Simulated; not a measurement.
# Cr2N2, a composed functional: a self-consistent calculation at fixed positions

Program: an electronic-structure code (development build), plane waves with its own PAW datasets. The cell is strained, with displaced atoms. It was generated, and needn't be a real material.

## Input

Lengths are in Å, energies in eV and positions fractional. Keys for the starting density, mixing and convergence are left out.

```yaml
crystal:
  lattice:
    - [-2.019388, 0.003956, 2.012123]
    - [2.025537, -0.000321, 2.018272]
    - [-0.004277, 4.035882, 0.003635]
  atoms:
    - { symbol: Cr, position: [0.038022, 0.941533, 0.099099], spin: 3.0 }
    - { symbol: Cr, position: [0.587339, 0.544817, 0.602486], spin: -3.0 }
    - { symbol: "N", position: [0.958289, 0.045261, 0.535459], spin: 0.0 }
    - { symbol: "N", position: [0.504085, 0.523181, 0.998758], spin: 0.0 }
kpoints:
  mp_grid: { grid: [6, 6, 5], shift: [0, 0, 0] }
magnetization:
  spin_polarized: true
scf:
  occupations: { method: fermi_dirac }
hamiltonian:
  pseudopotentials: { kind: paw }
  xc: { exchange: pbe, correlation: pbe, exx: { coeff: 0.225 } }
basis:
  ecutwfc: 420
```

## Result

- Free energy: -7521.4079 eV per cell, -1880.3520 eV per atom (its zero depends on the PAW datasets)
- Energy extrapolated to zero smearing: -7521.4079 eV per cell
- Valence electrons: 38
- k-points at the start of the run: 92
- Spin: collinear
- Total spin moment of the cell: about 0.0 μB

Electrons near each atom are the smooth valence density's integral over a sphere (radii in Å: Cr 1.40, N 1.02). The spheres may overlap, only waves up to 11 Å⁻¹ are summed, and the values aren't ionic charges. The spin moments are the program's own, from other spheres that don't overlap.

| Atom | Electrons | Spin moment, μB |
|---|---|---|
| Cr 1 | 14.68 | 1.93 |
| Cr 2 | 15.50 | -1.73 |
| N 3 | 5.35 | -0.01 |
| N 4 | 5.45 | 0.01 |

Long-wave Fourier components of the smooth valence density, as its integral over the cell times exp(-iG·r), in electrons:

| h k l | d, Å | Re | Im |
|---|---|---|---|
| 0 0 1 | 4.036 | 0.23 | 1.14 |
| 0 1 0 | 2.859 | -0.38 | 5.38 |
| 1 0 0 | 2.851 | 0.97 | 3.58 |
| 0 1 -1 | 2.333 | 6.09 | 9.88 |
| 0 1 1 | 2.333 | 7.11 | -6.49 |
| 1 0 1 | 2.332 | 2.43 | -13.2 |
| 1 0 -1 | 2.325 | 9.80 | 2.44 |
| 1 -1 0 | 2.022 | 16.0 | -4.18 |
| 0 0 2 | 2.018 | 8.16 | -13.6 |
| 1 1 0 | 2.015 | 15.4 | -4.50 |
| 1 -1 1 | 1.810 | -1.55 | -1.19 |
| 1 -1 -1 | 1.807 | 0.88 | -3.11 |
| 1 1 1 | 1.804 | 4.64 | 3.20 |
| 1 1 -1 | 1.802 | -1.49 | 4.40 |

This state isn't known to be the ground state.
